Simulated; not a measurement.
# Dy2Cu2O4H4, PBE: a self-consistent calculation at fixed positions

Program: an electronic-structure code (development build), plane waves with its own PAW datasets. The cell is a known structure type with other elements put in, then strained and with its atoms displaced. It was generated, and needn't be a real material.

## Input

Lengths are in Å, energies in eV and positions fractional. Keys for the starting density, mixing and convergence are left out.

```yaml
crystal:
  lattice:
    - [5.938836, 0.001078, 0.004241]
    - [0.000635, 3.498104, -0.007494]
    - [-1.959029, -0.013288, 6.045884]
  atoms:
    - { symbol: Dy, position: [0.297433, 0.240396, 0.131116] }
    - { symbol: Dy, position: [0.711243, 0.742341, 0.880344] }
    - { symbol: Cu, position: [0.242323, 0.730311, 0.444744] }
    - { symbol: Cu, position: [0.770124, 0.273239, 0.572248] }
    - { symbol: O, position: [0.125069, 0.762678, 0.899567] }
    - { symbol: O, position: [0.901223, 0.240642, 0.09869] }
    - { symbol: H, position: [0.149668, 0.754828, 0.782009] }
    - { symbol: H, position: [0.881719, 0.24381, 0.226629] }
    - { symbol: O, position: [0.549209, 0.786247, 0.167198] }
    - { symbol: O, position: [0.43669, 0.26311, 0.832444] }
    - { symbol: H, position: [0.656333, 0.718357, 0.313605] }
    - { symbol: H, position: [0.32679, 0.276518, 0.691124] }
kpoints:
  mp_grid: { grid: [3, 5, 3], shift: [0.5, 0.0, 0.5] }
magnetization:
  spin_polarized: false
scf:
  occupations: { method: fermi_dirac }
  lower_state_search: "off"
hamiltonian:
  pseudopotentials: { kind: paw }
  xc: pbe
basis:
  ecutwfc: 420
```

## Result

- Free energy: -36789.0757 eV per cell, -3065.7563 eV per atom (its zero depends on the PAW datasets)
- Energy extrapolated to zero smearing: -36788.3114 eV per cell
- Valence electrons: 106
- k-points at the start of the run: 23
- Spin: not polarised

Electrons near each atom are the smooth valence density's integral over a sphere (radii in Å: Dy 1.40, Cu 1.40, O 0.95, H 0.66). The spheres may overlap, only waves up to 11 Å⁻¹ are summed, and the values aren't ionic charges.

| Atom | Electrons |
|---|---|
| Dy 1 | 18.14 |
| Dy 2 | 18.06 |
| Cu 3 | 18.27 |
| Cu 4 | 18.26 |
| O 5 | 6.05 |
| O 6 | 6.02 |
| H 7 | 1.62 |
| H 8 | 1.41 |
| O 9 | 5.90 |
| O 10 | 5.92 |
| H 11 | 1.03 |
| H 12 | 1.17 |

Long-wave Fourier components of the smooth valence density, as its integral over the cell times exp(-iG·r), in electrons:

| h k l | d, Å | Re | Im |
|---|---|---|---|
| 0 0 1 | 6.047 | 6.46 | 0.93 |
| 1 0 0 | 5.651 | -7.83 | -1.21 |
| 1 0 -1 | 4.959 | 19.2 | -0.32 |
| 1 0 1 | 3.612 | -28.9 | 1.98 |
| 0 1 0 | 3.498 | -2.83 | -0.05 |
| 1 0 -2 | 3.091 | 3.75 | 0.32 |
| 0 1 -1 | 3.034 | 9.01 | 2.43 |
| 0 0 2 | 3.024 | 16.6 | -2.02 |
| 0 1 1 | 3.022 | 0.25 | -2.50 |
| 1 -1 0 | 2.976 | -7.49 | -0.19 |
| 1 1 0 | 2.973 | 6.59 | -2.35 |
| 2 0 -1 | 2.929 | 8.29 | 1.44 |
| 1 1 -1 | 2.862 | -33.7 | -2.81 |
| 1 -1 -1 | 2.855 | 31.0 | -0.83 |

This state isn't known to be the ground state.
